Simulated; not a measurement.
# TbV3B, HSE06: a self-consistent calculation at fixed positions

Program: an electronic-structure code (development build), plane waves with its own PAW datasets. The cell is a known structure type with other elements put in, at an estimated volume. It was generated, and needn't be a real material.

## Input

Lengths are in Å, energies in eV and positions fractional. Keys for the starting density, mixing and convergence are left out.

```yaml
crystal:
  lattice:
    - [4.12326745, 0.0, 0.0]
    - [0.0, 4.12326745, 0.0]
    - [0.0, 0.0, 4.12326745]
  atoms:
    - { symbol: Tb, position: [0.0, 0.0, 0.0], spin: 6.0 }
    - { symbol: V, position: [0.0, 0.5, 0.5], spin: 2.0 }
    - { symbol: V, position: [0.5, 0.0, 0.5], spin: 2.0 }
    - { symbol: V, position: [0.5, 0.5, 0.0], spin: 2.0 }
    - { symbol: B, position: [0.5, 0.5, 0.5] }
kpoints:
  mp_grid: { grid: [3, 3, 3], shift: [0, 0, 0] }
magnetization:
  spin_polarized: true
scf:
  occupations: { method: methfessel_paxton, width: 0.0684 }
hamiltonian:
  pseudopotentials: { kind: paw }
  xc: hse06
basis:
  ecutwfc: 420
```

## Result

The hybrid ran on the mesh above. Its density was then corrected to a 5×5×5 mesh, by adding the change that a PBE run showed between the two meshes.

- Free energy: -18833.6643 eV per cell, -3766.7329 eV per atom (its zero depends on the PAW datasets)
- Energy extrapolated to zero smearing: -18833.6644 eV per cell
- Valence electrons: 61
- Spin: collinear
- Total spin moment of the cell: about 8.9 μB

Electrons near each atom are the smooth valence density's integral over a sphere (radii in Å: Tb 1.40, V 1.40, B 1.15). The spheres may overlap, only waves up to 11 Å⁻¹ are summed, and the values aren't ionic charges. The spin moments are the program's own, from other spheres that don't overlap.

| Atom | Electrons | Spin moment, μB |
|---|---|---|
| Tb 1 | 17.02 | 6.20 |
| V 2 | 12.55 | 1.66 |
| V 3 | 12.56 | -1.60 |
| V 4 | 12.55 | 1.64 |
| B 5 | 3.46 | -0.04 |

Long-wave Fourier components of the smooth valence density, as its integral over the cell times exp(-iG·r), in electrons:

| h k l | d, Å | Re | Im |
|---|---|---|---|
| 0 0 1 | 4.123 | 1.96 | 0.00 |
| 0 1 0 | 4.123 | 1.97 | 0.00 |
| 1 0 0 | 4.123 | 1.95 | 0.00 |
| 0 1 1 | 2.916 | 4.47 | 0.00 |
| 0 1 -1 | 2.916 | 4.47 | 0.00 |
| 1 0 1 | 2.916 | 4.48 | 0.00 |
| 1 0 -1 | 2.916 | 4.48 | 0.00 |
| 1 1 0 | 2.916 | 4.46 | 0.00 |
| 1 -1 0 | 2.916 | 4.46 | 0.00 |
| 1 1 1 | 2.381 | 28.8 | 0.00 |
| 1 1 -1 | 2.381 | 28.8 | 0.00 |
| 1 -1 1 | 2.381 | 28.8 | 0.00 |
| 1 -1 -1 | 2.381 | 28.8 | 0.00 |
| 0 0 2 | 2.062 | 26.1 | 0.00 |

This state isn't known to be the ground state. A hybrid can settle in a wrong state on a partly filled d or f shell, so these values are doubtful.
